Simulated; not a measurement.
# OsN2K2Cl4, r2SCAN: a self-consistent calculation at fixed positions

Program: an electronic-structure code (development build), plane waves with its own PAW datasets. The cell is a known structure type with other elements put in, at an estimated volume. It was generated, and needn't be a real material.

## Input

Lengths are in Å, energies in eV and positions fractional. Keys for the starting density, mixing and convergence are left out.

```yaml
crystal:
  lattice:
    - [-3.502642, 3.502642, 4.384566]
    - [3.502642, -3.502642, 4.384566]
    - [3.502642, 3.502642, -4.384566]
  atoms:
    - { symbol: Os, position: [0.0, 0.0, 0.0] }
    - { symbol: "N", position: [0.212, 0.212, 0.0] }
    - { symbol: "N", position: [0.788, 0.788, 0.0] }
    - { symbol: K, position: [0.75, 0.25, 0.5] }
    - { symbol: K, position: [0.25, 0.75, 0.5] }
    - { symbol: Cl, position: [0.23, 0.23, 0.46] }
    - { symbol: Cl, position: [0.23, 0.77, 0.0] }
    - { symbol: Cl, position: [0.77, 0.77, 0.54] }
    - { symbol: Cl, position: [0.77, 0.23, 0.0] }
kpoints:
  mp_grid: { grid: [4, 4, 4], shift: [0.5, 0.5, 0.5] }
magnetization:
  spin_polarized: false
scf:
  occupations: { method: gaussian, width: 0.1087 }
  lower_state_search: "off"
hamiltonian:
  pseudopotentials: { kind: paw }
  xc: r2scan
basis:
  ecutwfc: 500
```

## Result

- Free energy: -19589.6944 eV per cell, -2176.6327 eV per atom (its zero depends on the PAW datasets)
- Energy extrapolated to zero smearing: -19589.6392 eV per cell
- Valence electrons: 72
- k-points at the start of the run: 11
- Spin: not polarised

Electrons near each atom are the smooth valence density's integral over a sphere (radii in Å: Os 1.40, N 1.02, K 1.40, Cl 1.28). The spheres may overlap, only waves up to 11 Å⁻¹ are summed, and the values aren't ionic charges.

| Atom | Electrons |
|---|---|
| Os 1 | 15.64 |
| N 2 | 4.60 |
| N 3 | 4.60 |
| K 4 | 7.80 |
| K 5 | 7.80 |
| Cl 6 | 6.32 |
| Cl 7 | 6.32 |
| Cl 8 | 6.32 |
| Cl 9 | 6.32 |

Long-wave Fourier components of the smooth valence density, as its integral over the cell times exp(-iG·r), in electrons:

| h k l | d, Å | Re | Im |
|---|---|---|---|
| 1 0 -1 | 5.473 | 18.0 | 0.00 |
| 0 1 0 | 5.473 | 18.0 | 0.00 |
| 0 1 -1 | 5.473 | 18.0 | 0.00 |
| 1 0 0 | 5.473 | 18.0 | 0.00 |
| 0 0 1 | 4.954 | 7.82 | 0.00 |
| 1 -1 0 | 4.954 | 7.82 | 0.00 |
| 1 1 -1 | 4.385 | 11.7 | 0.00 |
| 1 -1 -1 | 3.503 | 12.6 | 0.00 |
| 1 -1 1 | 3.503 | 12.6 | 0.00 |
| 0 2 -1 | 3.283 | 14.4 | 0.00 |
| 1 1 0 | 3.283 | 14.4 | 0.00 |
| 1 1 -2 | 3.283 | 14.4 | 0.00 |
| 2 0 -1 | 3.283 | 14.4 | 0.00 |
| 0 1 1 | 2.950 | 8.60 | 0.00 |

This state isn't known to be the ground state.
